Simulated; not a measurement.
# Nb2Rb2Cl6, LDA: a self-consistent calculation at fixed positions

Program: an electronic-structure code (development build), plane waves with its own PAW datasets. The cell is a known structure type with other elements put in, then strained and with its atoms displaced. It was generated, and needn't be a real material.

## Input

Lengths are in Å, energies in eV and positions fractional. Keys for the starting density, mixing and convergence are left out.

```yaml
crystal:
  lattice:
    - [7.208353, 0.013434, -0.014209]
    - [-3.592542, 6.24738, 0.015796]
    - [-0.012045, 0.008508, 6.115747]
  atoms:
    - { symbol: Nb, position: [0.008611, 0.005715, 0.990191] }
    - { symbol: Nb, position: [0.017557, 0.011248, 0.509081] }
    - { symbol: Rb, position: [0.322603, 0.66518, 0.748869] }
    - { symbol: Rb, position: [0.652039, 0.347256, 0.231411] }
    - { symbol: Cl, position: [0.171051, 0.345056, 0.246735] }
    - { symbol: Cl, position: [0.849348, 0.16904, 0.724204] }
    - { symbol: Cl, position: [0.665536, 0.787735, 0.238482] }
    - { symbol: Cl, position: [0.854949, 0.682138, 0.744783] }
    - { symbol: Cl, position: [0.152796, 0.826407, 0.228514] }
    - { symbol: Cl, position: [0.351958, 0.171267, 0.761466] }
kpoints:
  mp_grid: { grid: [3, 3, 3], shift: [0.5, 0.5, 0.0] }
magnetization:
  spin_polarized: false
scf:
  occupations: { method: methfessel_paxton, width: 0.2935 }
  lower_state_search: "off"
hamiltonian:
  pseudopotentials: { kind: paw }
  xc: lda
basis:
  ecutwfc: 420
```

## Result

- Free energy: -21503.1695 eV per cell, -2150.3170 eV per atom (its zero depends on the PAW datasets)
- Energy extrapolated to zero smearing: -21503.1462 eV per cell
- Valence electrons: 86
- k-points at the start of the run: 14
- Spin: not polarised

Electrons near each atom are the smooth valence density's integral over a sphere (radii in Å: Nb 1.40, Rb 1.40, Cl 1.28). The spheres may overlap, only waves up to 11 Å⁻¹ are summed, and the values aren't ionic charges.

| Atom | Electrons |
|---|---|
| Nb 1 | 11.31 |
| Nb 2 | 11.31 |
| Rb 3 | 7.41 |
| Rb 4 | 7.42 |
| Cl 5 | 6.20 |
| Cl 6 | 6.27 |
| Cl 7 | 6.18 |
| Cl 8 | 6.26 |
| Cl 9 | 6.24 |
| Cl 10 | 6.22 |

Long-wave Fourier components of the smooth valence density, as its integral over the cell times exp(-iG·r), in electrons:

| h k l | d, Å | Re | Im |
|---|---|---|---|
| 1 0 0 | 6.255 | 21.3 | -2.58 |
| 0 1 0 | 6.254 | 18.1 | 0.28 |
| 1 -1 0 | 6.235 | 22.5 | -2.53 |
| 0 0 1 | 6.116 | 1.42 | 1.30 |
| 0 1 1 | 4.379 | -0.62 | 4.46 |
| 1 0 -1 | 4.378 | -2.89 | -2.53 |
| 1 -1 -1 | 4.377 | 2.56 | -0.25 |
| 1 0 1 | 4.369 | 1.09 | 1.90 |
| 0 1 -1 | 4.367 | 0.29 | -2.76 |
| 1 -1 1 | 4.356 | -2.11 | -3.12 |
| 1 1 0 | 3.615 | 17.7 | -0.91 |
| 2 -1 0 | 3.604 | 17.5 | 1.83 |
| 1 -2 0 | 3.603 | 16.7 | -1.06 |
| 2 0 0 | 3.128 | 1.73 | -2.15 |

This state isn't known to be the ground state.
